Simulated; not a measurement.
# In2ZnTe4, LDA: a self-consistent calculation at fixed positions

Program: an electronic-structure code (development build), plane waves with its own PAW datasets. The cell is a known structure type with other elements put in, at an estimated volume, with no exact symmetry. It was generated, and needn't be a real material.

## Input

Lengths are in Å, energies in eV and positions fractional. Keys for the starting density, mixing and convergence are left out.

```yaml
crystal:
  lattice:
    - [-0.01111966, 6.13991549, -0.00631213]
    - [6.13528197, -0.01111966, -0.00042544]
    - [3.06251464, 3.07082622, -6.25317787]
  atoms:
    - { symbol: In, position: [0.483508, 0.477214, 0.999512] }
    - { symbol: Zn, position: [0.011913, 0.98903, 0.998325] }
    - { symbol: In, position: [0.731679, 0.252927, 0.512592] }
    - { symbol: Te, position: [0.383923, 0.395803, 0.747662] }
    - { symbol: Te, position: [0.615551, 0.108477, 0.262578] }
    - { symbol: Te, position: [0.884322, 0.889965, 0.742057] }
    - { symbol: Te, position: [0.124226, 0.61609, 0.247374] }
kpoints:
  mp_grid: { grid: [3, 3, 3], shift: [0.0, 0.5, 0.0] }
magnetization:
  spin_polarized: false
scf:
  occupations: { method: fermi_dirac }
  lower_state_search: "off"
hamiltonian:
  pseudopotentials: { kind: paw }
  xc: lda
basis:
  ecutwfc: 420
```

## Result

- Free energy: -41470.4273 eV per cell, -5924.3468 eV per atom (its zero depends on the PAW datasets)
- Energy extrapolated to zero smearing: -41470.4272 eV per cell
- Valence electrons: 102
- k-points at the start of the run: 14
- Spin: not polarised

Electrons near each atom are the smooth valence density's integral over a sphere (radii in Å: In 1.40, Zn 1.40, Te 1.40). The spheres may overlap, only waves up to 11 Å⁻¹ are summed, and the values aren't ionic charges.

| Atom | Electrons |
|---|---|
| In 1 | 11.69 |
| Zn 2 | 11.18 |
| In 3 | 11.68 |
| Te 4 | 14.31 |
| Te 5 | 14.16 |
| Te 6 | 14.17 |
| Te 7 | 14.22 |

Long-wave Fourier components of the smooth valence density, as its integral over the cell times exp(-iG·r), in electrons:

| h k l | d, Å | Re | Im |
|---|---|---|---|
| 0 0 1 | 6.250 | 9.08 | 1.03 |
| 1 0 1 | 5.515 | 0.33 | -13.1 |
| 0 1 1 | 5.508 | -0.24 | 9.67 |
| 0 1 0 | 5.507 | -0.12 | -10.5 |
| 1 0 0 | 5.506 | -1.79 | 8.13 |
| 1 -1 0 | 4.348 | 9.68 | -0.59 |
| 1 1 1 | 4.332 | 9.56 | 7.51 |
| 1 -1 1 | 3.571 | 26.1 | 41.9 |
| 1 -1 -1 | 3.567 | 26.2 | -43.0 |
| 1 1 2 | 3.563 | 24.9 | -41.1 |
| 1 1 0 | 3.558 | 27.3 | 45.4 |
| 1 0 2 | 3.451 | 0.52 | 5.38 |
| 0 1 2 | 3.447 | 1.05 | -8.33 |
| 0 1 -1 | 3.447 | -1.01 | 8.56 |

This state isn't known to be the ground state.
